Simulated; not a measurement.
# ZrK2B2O6, PBE: a self-consistent calculation at fixed positions

Program: an electronic-structure code (development build), plane waves with its own PAW datasets. The cell is strained, with displaced atoms. It was generated, and needn't be a real material.

## Input

Lengths are in Å, energies in eV and positions fractional. Keys for the starting density, mixing and convergence are left out.

```yaml
crystal:
  lattice:
    - [2.589954, 4.492525, -0.122434]
    - [-2.540464, 4.463952, -0.03807]
    - [-0.109744, -3.087918, 5.831422]
  atoms:
    - { symbol: Zr, position: [0.000675, 0.006799, 0.992965] }
    - { symbol: K, position: [0.199422, 0.227924, 0.643617] }
    - { symbol: K, position: [0.777915, 0.770408, 0.353304] }
    - { symbol: B, position: [0.44749, 0.41516, 0.223139] }
    - { symbol: B, position: [0.562374, 0.606055, 0.78769] }
    - { symbol: O, position: [0.243063, 0.251912, 0.208777] }
    - { symbol: O, position: [0.699732, 0.260051, 0.210344] }
    - { symbol: O, position: [0.261083, 0.687045, 0.201028] }
    - { symbol: O, position: [0.254234, 0.752515, 0.779756] }
    - { symbol: O, position: [0.763746, 0.708605, 0.767297] }
    - { symbol: O, position: [0.729374, 0.307473, 0.785144] }
kpoints:
  mp_grid: { grid: [4, 4, 3], shift: [0.0, 0.5, 0.5] }
magnetization:
  spin_polarized: false
scf:
  occupations: { method: cold, width: 0.0159 }
  lower_state_search: "off"
hamiltonian:
  pseudopotentials: { kind: paw }
  xc: pbe
basis:
  ecutwfc: 420
```

## Result

- Free energy: -10986.6391 eV per cell, -998.7854 eV per atom (its zero depends on the PAW datasets)
- Energy extrapolated to zero smearing: -10986.6391 eV per cell
- Valence electrons: 72
- k-points at the start of the run: 24
- Spin: not polarised

Electrons near each atom are the smooth valence density's integral over a sphere (radii in Å: Zr 1.40, K 1.40, B 1.15, O 0.95). The spheres may overlap, only waves up to 11 Å⁻¹ are summed, and the values aren't ionic charges.

| Atom | Electrons |
|---|---|
| Zr 1 | 10.72 |
| K 2 | 7.94 |
| K 3 | 7.93 |
| B 4 | 6.40 |
| B 5 | 5.32 |
| O 6 | 5.81 |
| O 7 | 6.14 |
| O 8 | 6.03 |
| O 9 | 5.97 |
| O 10 | 5.84 |
| O 11 | 5.98 |

Long-wave Fourier components of the smooth valence density, as the integral over the cell of the density times exp(-iG·r), in electrons:

| h k l | d, Å | Re | Im |
|---|---|---|---|
| 0 0 1 | 5.773 | 8.71 | 0.63 |
| 1 1 -1 | 4.371 | 7.13 | -0.31 |
| 0 1 0 | 4.303 | 1.17 | -0.41 |
| 1 0 0 | 4.281 | 5.68 | -0.04 |
| 1 0 -1 | 4.048 | 6.54 | -3.45 |
| 0 1 -1 | 3.928 | 7.57 | -0.64 |
| 1 1 0 | 3.920 | 7.66 | -0.94 |
| 1 1 -2 | 3.168 | 0.65 | -0.84 |
| 0 1 1 | 3.113 | 0.83 | -1.01 |
| 1 0 1 | 3.041 | 1.39 | 1.18 |
| 0 0 2 | 2.886 | -22.9 | -1.86 |
| 1 0 -2 | 2.801 | 21.3 | -1.01 |
| 0 1 -2 | 2.715 | 22.3 | -1.20 |
| 1 1 1 | 2.694 | 21.2 | 0.99 |

This state isn't known to be the ground state.
